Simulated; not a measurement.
# CaAu2Si2B, a composed functional: a self-consistent calculation at fixed positions

Program: an electronic-structure code (development build), plane waves with its own PAW datasets. The cell is a crystal's, with a point defect. It was generated, and needn't be a real material.

## Input

Lengths are in Å, energies in eV and positions fractional. Keys for the starting density, mixing and convergence are left out.

```yaml
crystal:
  lattice:
    - [-0.075104, 4.417618, -0.04846]
    - [4.480427, -0.075104, 0.190343]
    - [1.981917, 2.227457, -5.071947]
  atoms:
    - { symbol: Ca, position: [0.984907, 0.006619, 0.004588] }
    - { symbol: Au, position: [0.754661, 0.272866, 0.499969] }
    - { symbol: Au, position: [0.258593, 0.732656, 0.505022] }
    - { symbol: Si, position: [0.348662, 0.349034, 0.285651] }
    - { symbol: Si, position: [0.629376, 0.627144, 0.737946] }
    - { symbol: B, position: [0.783176, 0.540787, 0.966551] }
kpoints:
  mp_grid: { grid: [5, 4, 4], shift: [0.5, 0.0, 0.5] }
magnetization:
  spin_polarized: false
scf:
  occupations: { method: gaussian, width: 0.1808 }
  lower_state_search: "off"
hamiltonian:
  pseudopotentials: { kind: paw }
  xc:
    exchange: { pbe: { weight: 1.0, kappa: 0.465, mu: 0.1559 } }
    correlation: pbe
basis:
  ecutwfc: 420
```

## Result

- Free energy: -29265.0817 eV per cell, -4877.5136 eV per atom (its zero depends on the PAW datasets)
- Energy extrapolated to zero smearing: -29265.0637 eV per cell
- Valence electrons: 59
- k-points at the start of the run: 40
- Spin: not polarised

Electrons near each atom are the smooth valence density's integral over a sphere (radii in Å: Ca 1.40, Au 1.40, Si 1.40, B 1.15). The spheres may overlap, only waves up to 11 Å⁻¹ are summed, and the values aren't ionic charges.

| Atom | Electrons |
|---|---|
| Ca 1 | 8.55 |
| Au 2 | 18.08 |
| Au 3 | 18.06 |
| Si 4 | 3.71 |
| Si 5 | 4.07 |
| B 6 | 3.15 |

Long-wave Fourier components of the smooth valence density, as its integral over the cell times exp(-iG·r), in electrons:

| h k l | d, Å | Re | Im |
|---|---|---|---|
| 0 0 1 | 5.128 | -22.3 | 0.82 |
| 0 1 0 | 4.228 | -1.34 | 0.12 |
| 1 0 1 | 4.085 | 5.08 | 2.56 |
| 1 0 0 | 4.027 | 4.48 | 2.60 |
| 0 1 1 | 3.974 | 5.42 | -0.50 |
| 1 -1 0 | 3.192 | -16.0 | -0.21 |
| 1 1 1 | 3.090 | -16.2 | 0.59 |
| 0 1 -1 | 2.833 | 8.67 | 0.82 |
| 1 -1 1 | 2.806 | 27.1 | -1.51 |
| 1 0 2 | 2.729 | 5.17 | 1.39 |
| 1 1 0 | 2.701 | 25.2 | -2.20 |
| 1 0 -1 | 2.678 | 6.70 | 2.04 |
| 1 -1 -1 | 2.623 | 24.8 | -0.57 |
| 0 1 2 | 2.610 | 2.81 | -0.69 |

This state isn't known to be the ground state.
